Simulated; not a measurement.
# Er2Si2, PBE: a self-consistent calculation at fixed positions

Program: an electronic-structure code (development build), plane waves with its own PAW datasets. The cell is strained, with displaced atoms. It was generated, and needn't be a real material.

## Input

Lengths are in Å, energies in eV and positions fractional. Keys for the starting density, mixing and convergence are left out.

```yaml
crystal:
  lattice:
    - [4.275458, 0.025812, -0.0069]
    - [2.105848, -5.276401, 4.6e-05]
    - [0.006225, 0.002553, -3.891071]
  atoms:
    - { symbol: Er, position: [0.169335, 0.742882, 0.742828] }
    - { symbol: Er, position: [0.863691, 0.278114, 0.164243] }
    - { symbol: Si, position: [0.397764, 0.141353, 0.828962] }
    - { symbol: Si, position: [0.571984, 0.85804, 0.265464] }
kpoints:
  mp_grid: { grid: [5, 4, 5], shift: [0.0, 0.0, 0.5] }
magnetization:
  spin_polarized: false
scf:
  occupations: { method: fermi_dirac }
  lower_state_search: "off"
hamiltonian:
  pseudopotentials: { kind: paw }
  xc: pbe
basis:
  ecutwfc: 420
```

## Result

- Free energy: -25445.4098 eV per cell, -6361.3525 eV per atom (its zero depends on the PAW datasets)
- Energy extrapolated to zero smearing: -25444.8748 eV per cell
- Valence electrons: 52
- k-points at the start of the run: 51
- Spin: not polarised

Electrons near each atom are the smooth valence density's integral over a sphere (radii in Å: Er 1.40, Si 1.40). The spheres may overlap, only waves up to 11 Å⁻¹ are summed, and the values aren't ionic charges.

| Atom | Electrons |
|---|---|
| Er 1 | 20.08 |
| Er 2 | 20.15 |
| Si 3 | 3.63 |
| Si 4 | 3.50 |

Long-wave Fourier components of the smooth valence density, as its integral over the cell times exp(-iG·r), in electrons:

| h k l | d, Å | Re | Im |
|---|---|---|---|
| 0 1 0 | 5.289 | -0.64 | 0.27 |
| 1 0 0 | 3.980 | 16.0 | -2.39 |
| 1 1 0 | 3.947 | 21.4 | -4.69 |
| 0 0 1 | 3.891 | 8.68 | 2.14 |
| 0 1 -1 | 3.136 | 24.6 | -10.4 |
| 0 1 1 | 3.132 | -26.6 | -7.35 |
| 1 0 1 | 2.787 | 26.0 | 4.68 |
| 1 0 -1 | 2.778 | -17.8 | 6.42 |
| 1 1 1 | 2.775 | -13.4 | -1.35 |
| 1 1 -1 | 2.768 | 20.5 | -9.97 |
| 1 -1 0 | 2.736 | -24.1 | 0.88 |
| 1 2 0 | 2.704 | -19.9 | 4.61 |
| 0 2 0 | 2.644 | -26.2 | 3.41 |
| 1 -1 1 | 2.242 | 6.01 | 1.36 |

This state isn't known to be the ground state.
